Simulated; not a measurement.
# Pd12As12Se12, PBE: a self-consistent calculation at fixed positions

Program: an electronic-structure code (development build), plane waves with its own PAW datasets. The cell is a slab in vacuum. It was generated, and needn't be a real material.

## Input

Lengths are in Å, energies in eV and positions fractional. Keys for the starting density, mixing and convergence are left out.

```yaml
crystal:
  lattice:
    - [6.218465, 0.0, 0.0]
    - [0.115764, -6.393757, 0.0]
    - [0.0, 0.0, 28.400269]
  atoms:
    - { symbol: Pd, position: [0.967723, 0.976216, 0.012894] }
    - { symbol: Pd, position: [0.037446, 0.987736, 0.229976] }
    - { symbol: Pd, position: [0.038206, 0.066982, 0.439858] }
    - { symbol: Pd, position: [0.533025, 0.987383, 0.124725] }
    - { symbol: Pd, position: [0.533885, 0.079428, 0.338662] }
    - { symbol: Pd, position: [0.598873, 0.114839, 0.560866] }
    - { symbol: Pd, position: [0.000468, 0.47794, 0.106783] }
    - { symbol: Pd, position: [0.051528, 0.614226, 0.337304] }
    - { symbol: Pd, position: [0.096569, 0.586054, 0.549411] }
    - { symbol: Pd, position: [0.472531, 0.433634, 0.009275] }
    - { symbol: Pd, position: [0.529227, 0.5336, 0.235708] }
    - { symbol: Pd, position: [0.556097, 0.62813, 0.443545] }
    - { symbol: As, position: [0.633895, 0.66088, 0.152527] }
    - { symbol: As, position: [0.656474, 0.670039, 0.363338] }
    - { symbol: As, position: [0.651761, 0.729367, 0.583413] }
    - { symbol: As, position: [0.169961, 0.415319, 0.190303] }
    - { symbol: As, position: [0.16336, 0.452191, 0.42144] }
    - { symbol: As, position: [0.184305, 0.5324, 0.646003] }
    - { symbol: As, position: [0.336793, 0.908977, 0.043673] }
    - { symbol: As, position: [0.430045, 0.987313, 0.262163] }
    - { symbol: As, position: [0.47344, 0.966484, 0.474479] }
    - { symbol: As, position: [0.899397, 0.187661, 0.082235] }
    - { symbol: As, position: [0.960656, 0.213602, 0.307119] }
    - { symbol: As, position: [0.926158, 0.233254, 0.528998] }
    - { symbol: Se, position: [0.418901, 0.387172, 0.103542] }
    - { symbol: Se, position: [0.412463, 0.436532, 0.324738] }
    - { symbol: Se, position: [0.496054, 0.47359, 0.528651] }
    - { symbol: Se, position: [0.880754, 0.623559, 0.044707] }
    - { symbol: Se, position: [0.932927, 0.704157, 0.254075] }
    - { symbol: Se, position: [0.992372, 0.692027, 0.479264] }
    - { symbol: Se, position: [0.64977, 0.144996, 0.204999] }
    - { symbol: Se, position: [0.65954, 0.166476, 0.424707] }
    - { symbol: Se, position: [0.72031, 0.266022, 0.63424] }
    - { symbol: Se, position: [0.151733, 0.927097, 0.154459] }
    - { symbol: Se, position: [0.147927, 0.961671, 0.37109] }
    - { symbol: Se, position: [0.172998, 0.003894, 0.581687] }
kpoints:
  mp_grid: { grid: [3, 3, 1], shift: [0.5, 0.5, 0.0] }
magnetization:
  spin_polarized: false
scf:
  occupations: { method: fermi_dirac, width: 0.0329 }
  lower_state_search: "off"
hamiltonian:
  pseudopotentials: { kind: paw }
  xc: pbe
basis:
  ecutwfc: 420
```

## Result

- Free energy: -207569.8021 eV per cell, -5765.8278 eV per atom (its zero depends on the PAW datasets)
- Energy extrapolated to zero smearing: -207569.7548 eV per cell
- Valence electrons: 588
- k-points at the start of the run: 5
- Spin: not polarised

Electrons near each atom are the smooth valence density's integral over a sphere (radii in Å: Pd 1.40, As 1.40, Se 1.40). The spheres may overlap, only waves up to 11 Å⁻¹ are summed, and the values aren't ionic charges.

| Atom | Electrons |
|---|---|
| Pd 1 | 17.22 |
| Pd 2 | 17.82 |
| Pd 3 | 17.52 |
| Pd 4 | 17.37 |
| Pd 5 | 17.37 |
| Pd 6 | 17.44 |
| Pd 7 | 17.89 |
| Pd 8 | 17.36 |
| Pd 9 | 17.38 |
| Pd 10 | 16.89 |
| Pd 11 | 17.13 |
| Pd 12 | 17.35 |
| As 13 | 13.94 |
| As 14 | 14.04 |
| As 15 | 13.70 |
| As 16 | 13.69 |
| As 17 | 13.86 |
| As 18 | 13.43 |
| As 19 | 13.67 |
| As 20 | 14.04 |
| As 21 | 14.10 |
| As 22 | 14.29 |
| As 23 | 13.72 |
| As 24 | 13.96 |
| Se 25 | 14.88 |
| Se 26 | 15.14 |
| Se 27 | 15.02 |
| Se 28 | 15.24 |
| Se 29 | 15.43 |
| Se 30 | 15.23 |
| Se 31 | 15.01 |
| Se 32 | 15.17 |
| Se 33 | 14.74 |
| Se 34 | 15.01 |
| Se 35 | 15.26 |
| Se 36 | 14.77 |

Long-wave Fourier components of the smooth valence density, as the integral over the cell of the density times exp(-iG·r), in electrons:

| h k l | d, Å | Re | Im |
|---|---|---|---|
| 0 0 1 | 28.400 | -106 | -229 |
| 0 0 2 | 14.200 | 75.8 | -82.6 |
| 0 0 3 | 9.467 | -8.55 | -9.88 |
| 0 0 4 | 7.100 | -8.15 | -58.0 |
| 0 1 0 | 6.394 | -2.08 | -2.87 |
| 0 1 1 | 6.238 | 10.9 | -13.9 |
| 0 1 -1 | 6.238 | -6.06 | 16.8 |
| 1 0 0 | 6.217 | 1.95 | 0.93 |
| 1 0 1 | 6.074 | -0.98 | 0.43 |
| 1 0 -1 | 6.074 | 12.2 | -4.91 |
| 0 1 2 | 5.830 | -17.3 | 13.8 |
| 0 1 -2 | 5.830 | 8.13 | -9.40 |
| 1 0 2 | 5.695 | 14.9 | 7.15 |
| 1 0 -2 | 5.695 | -2.08 | 9.87 |

This state isn't known to be the ground state.
